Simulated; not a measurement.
# F8V2, PBE: a self-consistent calculation at fixed positions

Program: an electronic-structure code (development build), plane waves with its own PAW datasets. The cell is disordered. It was generated, and needn't be a real material.

## Input

Lengths are in Å, energies in eV and positions fractional. Keys for the starting density, mixing and convergence are left out.

```yaml
crystal:
  lattice:
    - [4.216984, -0.753326, -0.603348]
    - [0.777881, 5.451195, -1.106097]
    - [-0.333909, 0.1051, 5.81004]
  atoms:
    - { symbol: F, position: [0.184269, 0.614993, 0.91051] }
    - { symbol: F, position: [0.334876, 0.358337, 0.590232] }
    - { symbol: F, position: [0.939303, 0.2217, 0.374891] }
    - { symbol: F, position: [0.537078, 0.833263, 0.825307] }
    - { symbol: V, position: [0.45821, 0.909895, 0.372071] }
    - { symbol: V, position: [0.052049, 0.125759, 0.867571] }
    - { symbol: F, position: [0.733341, 0.520315, 0.778644] }
    - { symbol: F, position: [0.735138, 0.457012, 0.120896] }
    - { symbol: F, position: [0.882193, 0.779573, 0.091291] }
    - { symbol: F, position: [0.040379, 0.571325, 0.421194] }
kpoints:
  mp_grid: { grid: [4, 3, 3], shift: [0.5, 0.0, 0.0] }
magnetization:
  spin_polarized: false
scf:
  occupations: { method: fermi_dirac }
  lower_state_search: "off"
hamiltonian:
  pseudopotentials: { kind: paw }
  xc: pbe
basis:
  ecutwfc: 420
```

## Result

- Free energy: -12267.3364 eV per cell, -1226.7336 eV per atom (its zero depends on the PAW datasets)
- Energy extrapolated to zero smearing: -12266.9861 eV per cell
- Valence electrons: 82
- k-points at the start of the run: 18
- Spin: not polarised

Electrons near each atom are the smooth valence density's integral over a sphere (radii in Å: F 0.96, V 1.40). The spheres may overlap, only waves up to 11 Å⁻¹ are summed, and the values aren't ionic charges.

| Atom | Electrons |
|---|---|
| F 1 | 6.49 |
| F 2 | 6.46 |
| F 3 | 6.52 |
| F 4 | 6.53 |
| V 5 | 11.11 |
| V 6 | 11.11 |
| F 7 | 6.45 |
| F 8 | 6.48 |
| F 9 | 6.53 |
| F 10 | 6.48 |

Long-wave Fourier components of the smooth valence density, as the integral over the cell of the density times exp(-iG·r), in electrons:

| h k l | d, Å | Re | Im |
|---|---|---|---|
| 0 0 1 | 5.599 | 3.76 | 3.63 |
| 0 1 0 | 5.512 | -5.34 | 4.92 |
| 0 1 -1 | 4.370 | -3.59 | 11.0 |
| 1 0 0 | 4.236 | 8.22 | 1.99 |
| 1 0 -1 | 3.766 | 1.97 | 10.3 |
| 0 1 1 | 3.597 | 1.93 | 4.27 |
| 1 -1 0 | 3.435 | -3.74 | 5.20 |
| 1 1 0 | 3.287 | -8.38 | -14.6 |
| 1 1 -1 | 3.247 | 6.49 | -6.45 |
| 1 0 1 | 3.090 | 13.0 | 5.64 |
| 1 -1 -1 | 2.988 | 13.8 | -18.4 |
| 1 -1 1 | 2.871 | 5.15 | 6.48 |
| 0 0 2 | 2.799 | 0.75 | 21.0 |
| 0 2 0 | 2.756 | 3.24 | 1.10 |

This state isn't known to be the ground state.
